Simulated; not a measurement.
# DyTe, PBE: a self-consistent calculation at fixed positions

Program: an electronic-structure code (development build), plane waves with its own PAW datasets. The cell is a known structure type with other elements put in, at an estimated volume. It was generated, and needn't be a real material.

## Input

Lengths are in Å, energies in eV and positions fractional. Keys for the starting density, mixing and convergence are left out.

```yaml
crystal:
  lattice:
    - [0.0, 3.257764, 3.257764]
    - [3.257764, 0.0, 3.257764]
    - [3.257764, 3.257764, 0.0]
  atoms:
    - { symbol: Dy, position: [0.0, 0.0, 0.0] }
    - { symbol: Te, position: [0.5, 0.5, 0.5] }
kpoints:
  mp_grid: { grid: [5, 5, 5], shift: [0.0, 0.0, 0.0] }
magnetization:
  spin_polarized: false
scf:
  occupations: { method: methfessel_paxton, width: 0.2613 }
  lower_state_search: "off"
hamiltonian:
  pseudopotentials: { kind: paw }
  xc: pbe
basis:
  ecutwfc: 420
```

## Result

- Free energy: -17584.5904 eV per cell, -8792.2952 eV per atom (its zero depends on the PAW datasets)
- Energy extrapolated to zero smearing: -17584.4951 eV per cell
- Valence electrons: 36
- k-points at the start of the run: 10
- Spin: not polarised

Electrons near each atom are the smooth valence density's integral over a sphere (radii in Å: Dy 1.40, Te 1.40). The spheres may overlap, only waves up to 11 Å⁻¹ are summed, and the values aren't ionic charges.

| Atom | Electrons |
|---|---|
| Dy 1 | 17.79 |
| Te 2 | 14.22 |

Long-wave Fourier components of the smooth valence density, as its integral over the cell times exp(-iG·r), in electrons:

| h k l | d, Å | Re | Im |
|---|---|---|---|
| 0 0 1 | 3.762 | 3.32 | 0.00 |
| 0 1 0 | 3.762 | 3.32 | 0.00 |
| 1 0 0 | 3.762 | 3.32 | 0.00 |
| 1 1 1 | 3.762 | 3.32 | 0.00 |
| 0 1 1 | 3.258 | 23.5 | 0.00 |
| 1 0 1 | 3.258 | 23.5 | 0.00 |
| 1 1 0 | 3.258 | 23.5 | 0.00 |
| 0 1 -1 | 2.304 | 17.4 | 0.00 |
| 1 0 -1 | 2.304 | 17.4 | 0.00 |
| 1 1 2 | 2.304 | 17.4 | 0.00 |
| 1 -1 0 | 2.304 | 17.4 | 0.00 |
| 1 2 1 | 2.304 | 17.4 | 0.00 |
| 2 1 1 | 2.304 | 17.4 | 0.00 |
| 1 1 -1 | 1.964 | 2.83 | 0.00 |

This state isn't known to be the ground state.
